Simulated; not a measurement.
# K2Sn2Sb2, a composed functional: a self-consistent calculation at fixed positions

Program: an electronic-structure code (development build), plane waves with its own PAW datasets. The cell is strained, with displaced atoms. It was generated, and needn't be a real material.

## Input

Lengths are in Å, energies in eV and positions fractional. Keys for the starting density, mixing and convergence are left out.

```yaml
crystal:
  lattice:
    - [2.128394, 3.788909, -0.100389]
    - [-2.189355, 3.824106, -0.045751]
    - [-0.165059, -0.254887, 13.132016]
  atoms:
    - { symbol: K, position: [0.35527, 0.35029, 0.706159] }
    - { symbol: K, position: [0.669049, 0.640486, 0.205445] }
    - { symbol: Sn, position: [0.967935, 0.990664, 0.994955] }
    - { symbol: Sn, position: [0.893254, 0.114178, 0.488781] }
    - { symbol: Sb, position: [0.337911, 0.347794, 0.382494] }
    - { symbol: Sb, position: [0.643292, 0.662555, 0.893392] }
kpoints:
  mp_grid: { grid: [5, 5, 2], shift: [0.5, 0.0, 0.0] }
magnetization:
  spin_polarized: false
scf:
  occupations: { method: fermi_dirac, width: 0.0588 }
  lower_state_search: "off"
hamiltonian:
  pseudopotentials: { kind: paw }
  xc: { exchange: r2scan, correlation: pbesol }
basis:
  ecutwfc: 500
```

## Result

- Free energy: -28205.6918 eV per cell, -4700.9486 eV per atom (its zero depends on the PAW datasets)
- Energy extrapolated to zero smearing: -28205.6918 eV per cell
- Valence electrons: 76
- k-points at the start of the run: 26
- Spin: not polarised

Electrons near each atom are the smooth valence density's integral over a sphere (radii in Å: K 1.40, Sn 1.40, Sb 1.40). The spheres may overlap, only waves up to 11 Å⁻¹ are summed, and the values aren't ionic charges.

| Atom | Electrons |
|---|---|
| K 1 | 7.83 |
| K 2 | 7.84 |
| Sn 3 | 12.23 |
| Sn 4 | 12.29 |
| Sb 5 | 13.29 |
| Sb 6 | 13.20 |

Long-wave Fourier components of the smooth valence density, as its integral over the cell times exp(-iG·r), in electrons:

| h k l | d, Å | Re | Im |
|---|---|---|---|
| 0 0 1 | 13.121 | 0.71 | -1.29 |
| 0 0 2 | 6.561 | 15.6 | 20.4 |
| 0 0 3 | 4.374 | 2.10 | -0.07 |
| 1 1 0 | 3.804 | 7.57 | 1.96 |
| 0 1 0 | 3.782 | -1.89 | -5.61 |
| 1 0 0 | 3.727 | -1.51 | 7.61 |
| 1 1 -1 | 3.692 | -1.95 | -15.6 |
| 0 1 1 | 3.637 | -0.27 | 23.1 |
| 0 1 -1 | 3.631 | 5.10 | 21.7 |
| 1 0 -1 | 3.625 | 2.31 | 12.9 |
| 1 1 1 | 3.616 | 1.54 | -14.1 |
| 1 0 1 | 3.547 | -0.25 | 10.1 |
| 1 1 -2 | 3.348 | 19.4 | 4.02 |
| 1 0 -2 | 3.300 | 18.5 | 14.1 |

This state isn't known to be the ground state.
